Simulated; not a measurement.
# Gd2N2, r2SCAN +U: a self-consistent calculation at fixed positions

Program: an electronic-structure code (development build), plane waves with its own PAW datasets. The cell is a known structure type with other elements put in, at an estimated volume. It was generated, and needn't be a real material.

## Input

Lengths are in Å, energies in eV and positions fractional. Keys for the starting density, mixing and convergence are left out.

```yaml
crystal:
  lattice:
    - [2.48126577, 2.48126577, 0.0]
    - [-2.48126577, 2.48126577, 0.0]
    - [0.0, 0.0, 4.96253154]
  atoms:
    - { symbol: Gd, position: [0.0, 0.0, 0.0], spin: -1.7 }
    - { symbol: Gd, position: [0.5, 0.5, 0.5], spin: -1.7 }
    - { symbol: "N", position: [0.0, 0.0, 0.5], spin: 0.6 }
    - { symbol: "N", position: [0.5, 0.5, 0.0], spin: 0.6 }
kpoints:
  mp_grid: { grid: [5, 5, 4], shift: [0.0, 0.0, 0.5] }
magnetization:
  spin_polarized: true
scf:
  occupations: { method: gaussian, width: 0.0671 }
  lower_state_search: "off"
hamiltonian:
  pseudopotentials: { kind: paw }
  xc: r2scan
  hubbard:
    projectors: all-electron-ortho-atomic
    sites: [{ species: Gd, l: f, u_eff: 5.61 }]
basis:
  ecutwfc: 500
```

## Result

- Free energy: -19468.8197 eV per cell, -4867.2049 eV per atom (its zero depends on the PAW datasets)
- Valence electrons: 46
- Spin: collinear
- Total spin moment of the cell: about -14.0 μB

Electrons near each atom are the smooth valence density's integral over a sphere (radii in Å: Gd 1.40, N 1.02). The spheres may overlap, only waves up to 11 Å⁻¹ are summed, and the values aren't ionic charges. The spin moments are the program's own, from other spheres that don't overlap.

| Atom | Electrons | Spin moment, μB |
|---|---|---|
| Gd 1 | 15.81 | -6.96 |
| Gd 2 | 15.81 | -6.96 |
| N 3 | 4.86 | 0.17 |
| N 4 | 4.86 | 0.17 |

Long-wave Fourier components of the smooth valence density, as its integral over the cell times exp(-iG·r), in electrons:

| h k l | d, Å | Re | Im |
|---|---|---|---|
| 0 1 1 | 2.865 | 13.2 | 0.00 |
| 0 1 -1 | 2.865 | 13.2 | 0.00 |
| 1 0 1 | 2.865 | 13.2 | 0.00 |
| 1 0 -1 | 2.865 | 13.2 | 0.00 |
| 0 0 2 | 2.481 | 23.2 | 0.00 |
| 1 1 0 | 2.481 | 23.2 | 0.00 |
| 1 -1 0 | 2.481 | 23.2 | 0.00 |
| 0 2 0 | 1.754 | 13.3 | 0.00 |
| 1 1 2 | 1.754 | 13.3 | 0.00 |
| 1 1 -2 | 1.754 | 13.3 | 0.00 |
| 1 -1 2 | 1.754 | 13.3 | 0.00 |
| 1 -1 -2 | 1.754 | 13.3 | 0.00 |
| 2 0 0 | 1.754 | 13.3 | 0.00 |
| 0 1 3 | 1.496 | 5.24 | 0.00 |

This state isn't known to be the ground state.
